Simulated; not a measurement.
# Tl2Cr4S6, a composed functional: a self-consistent calculation at fixed positions

Program: an electronic-structure code (development build), plane waves with its own PAW datasets. The cell is a known structure type with other elements put in, at an estimated volume. It was generated, and needn't be a real material.

## Input

Lengths are in Å, energies in eV and positions fractional. Keys for the starting density, mixing and convergence are left out.

```yaml
crystal:
  lattice:
    - [4.51830246, 5.34953538, 0.0]
    - [4.51830246, -5.34953538, 0.0]
    - [0.0, 0.0, -5.38435606]
  atoms:
    - { symbol: Tl, position: [0.6609, 0.3391, 0.75] }
    - { symbol: Tl, position: [0.3391, 0.6609, 0.25] }
    - { symbol: Cr, position: [0.8518, 0.8518, 0.0] }
    - { symbol: Cr, position: [0.1482, 0.1482, 0.5] }
    - { symbol: Cr, position: [0.1482, 0.1482, 0.0] }
    - { symbol: Cr, position: [0.8518, 0.8518, 0.5] }
    - { symbol: S, position: [0.1212, 0.8788, 0.75] }
    - { symbol: S, position: [0.8788, 0.1212, 0.25] }
    - { symbol: S, position: [0.6018, 0.8364, 0.75] }
    - { symbol: S, position: [0.3982, 0.1636, 0.25] }
    - { symbol: S, position: [0.8364, 0.6018, 0.25] }
    - { symbol: S, position: [0.1636, 0.3982, 0.75] }
kpoints:
  mp_grid: { grid: [3, 3, 4], shift: [0.0, 0.0, 0.0] }
magnetization:
  spin_polarized: false
scf:
  occupations: { method: methfessel_paxton, width: 0.0289 }
  lower_state_search: "off"
hamiltonian:
  pseudopotentials: { kind: paw }
  xc: { exchange: r2scan, correlation: pbesol }
basis:
  ecutwfc: 500
```

## Result

- Free energy: -41948.4465 eV per cell, -3495.7039 eV per atom (its zero depends on the PAW datasets)
- Energy extrapolated to zero smearing: -41948.4462 eV per cell
- Valence electrons: 118
- k-points at the start of the run: 12
- Spin: not polarised

Electrons near each atom are the smooth valence density's integral over a sphere (radii in Å: Tl 1.40, Cr 1.40, S 1.32). The spheres may overlap, only waves up to 11 Å⁻¹ are summed, and the values aren't ionic charges.

| Atom | Electrons |
|---|---|
| Tl 1 | 11.12 |
| Tl 2 | 11.12 |
| Cr 3 | 13.87 |
| Cr 4 | 13.87 |
| Cr 5 | 13.87 |
| Cr 6 | 13.87 |
| S 7 | 5.62 |
| S 8 | 5.62 |
| S 9 | 5.47 |
| S 10 | 5.47 |
| S 11 | 5.47 |
| S 12 | 5.47 |

Long-wave Fourier components of the smooth valence density, as its integral over the cell times exp(-iG·r), in electrons:

| h k l | d, Å | Re | Im |
|---|---|---|---|
| 0 1 0 | 6.904 | 23.1 | 0.00 |
| 1 0 0 | 6.904 | 23.1 | 0.00 |
| 1 -1 0 | 5.349 | 41.6 | 0.00 |
| 1 1 0 | 4.518 | -1.50 | 0.00 |
| 0 1 1 | 4.246 | 7.87 | 0.00 |
| 0 1 -1 | 4.246 | -7.87 | 0.00 |
| 1 0 1 | 4.246 | -7.87 | 0.00 |
| 1 0 -1 | 4.246 | 7.87 | 0.00 |
| 1 -1 1 | 3.795 | 8.12 | 0.00 |
| 1 -1 -1 | 3.795 | -8.12 | 0.00 |
| 0 2 0 | 3.452 | -19.5 | 0.00 |
| 2 0 0 | 3.452 | -19.5 | 0.00 |
| 1 -2 0 | 3.317 | 36.4 | 0.00 |
| 2 -1 0 | 3.317 | 36.4 | 0.00 |

This state isn't known to be the ground state.
